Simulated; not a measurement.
# V4O6, PBE +U: a self-consistent calculation at fixed positions

Program: an electronic-structure code (development build), plane waves with its own PAW datasets. The cell is strained, with displaced atoms. It was generated, and needn't be a real material.

## Input

Lengths are in Å, energies in eV and positions fractional. Keys for the starting density, mixing and convergence are left out.

```yaml
crystal:
  lattice:
    - [4.953703, -0.002453, 0.001942]
    - [-2.475729, 1.413423, 4.689131]
    - [2.478975, -4.292571, 0.017741]
  atoms:
    - { symbol: V, position: [0.308461, 0.012683, 0.378142], spin: 2.0 }
    - { symbol: V, position: [0.173383, 0.498261, 0.122934], spin: 2.0 }
    - { symbol: V, position: [0.639754, 0.971157, 0.626203], spin: 2.0 }
    - { symbol: V, position: [0.843238, 0.518412, 0.816531], spin: 2.0 }
    - { symbol: O, position: [0.587419, 0.754371, 0.246157] }
    - { symbol: O, position: [0.257176, 0.7494, 0.938582] }
    - { symbol: O, position: [0.943097, 0.789027, 0.582656] }
    - { symbol: O, position: [0.442326, 0.223068, 0.740429] }
    - { symbol: O, position: [0.794884, 0.305482, 0.058719] }
    - { symbol: O, position: [0.080861, 0.283883, 0.417021] }
kpoints:
  mp_grid: { grid: [5, 4, 5], shift: [0.5, 0.0, 0.5] }
magnetization:
  spin_polarized: true
scf:
  occupations: { method: fermi_dirac, width: 0.0203 }
hamiltonian:
  pseudopotentials: { kind: paw }
  xc: pbe
  hubbard:
    projectors: all-electron-ortho-atomic
    sites: [{ species: V, l: d, u_eff: 1.19 }]
basis:
  ecutwfc: 420
```

## Result

- Free energy: -15055.8469 eV per cell, -1505.5847 eV per atom (its zero depends on the PAW datasets)
- Energy extrapolated to zero smearing: -15055.8466 eV per cell
- Valence electrons: 88
- k-points at the start of the run: 51
- Spin: collinear
- Total spin moment of the cell: about 4.0 μB

Electrons near each atom are the smooth valence density's integral over a sphere (radii in Å: V 1.40, O 0.95). The spheres may overlap, only waves up to 11 Å⁻¹ are summed, and the values aren't ionic charges. The spin moments are the program's own, from other spheres that don't overlap.

| Atom | Electrons | Spin moment, μB |
|---|---|---|
| V 1 | 13.21 | 1.18 |
| V 2 | 13.50 | -0.97 |
| V 3 | 13.41 | 1.19 |
| V 4 | 13.14 | 1.42 |
| O 5 | 5.80 | -0.03 |
| O 6 | 5.84 | -0.01 |
| O 7 | 5.83 | -0.02 |
| O 8 | 5.87 | -0.01 |
| O 9 | 5.79 | 0.00 |
| O 10 | 5.74 | 0.00 |

Long-wave Fourier components of the smooth valence density, as its integral over the cell times exp(-iG·r), in electrons:

| h k l | d, Å | Re | Im |
|---|---|---|---|
| 0 1 0 | 4.696 | -0.80 | 2.47 |
| 0 0 1 | 4.114 | -2.55 | 2.35 |
| 1 -1 1 | 4.101 | 2.36 | -0.23 |
| 1 0 0 | 4.099 | 1.57 | -2.20 |
| 1 0 1 | 3.673 | -12.9 | -1.94 |
| 1 -1 0 | 3.668 | -18.0 | -0.79 |
| 0 1 -1 | 3.652 | -24.1 | -0.13 |
| 0 1 1 | 2.733 | -22.1 | 0.78 |
| 1 1 0 | 2.717 | -17.8 | -2.73 |
| 1 -2 1 | 2.716 | -10.8 | 1.10 |
| 1 -1 2 | 2.478 | 13.1 | 5.81 |
| 2 -1 1 | 2.477 | 16.7 | 7.05 |
| 1 0 -1 | 2.476 | 17.8 | 0.16 |
| 1 1 1 | 2.360 | 1.84 | -1.78 |

This state isn't known to be the ground state.
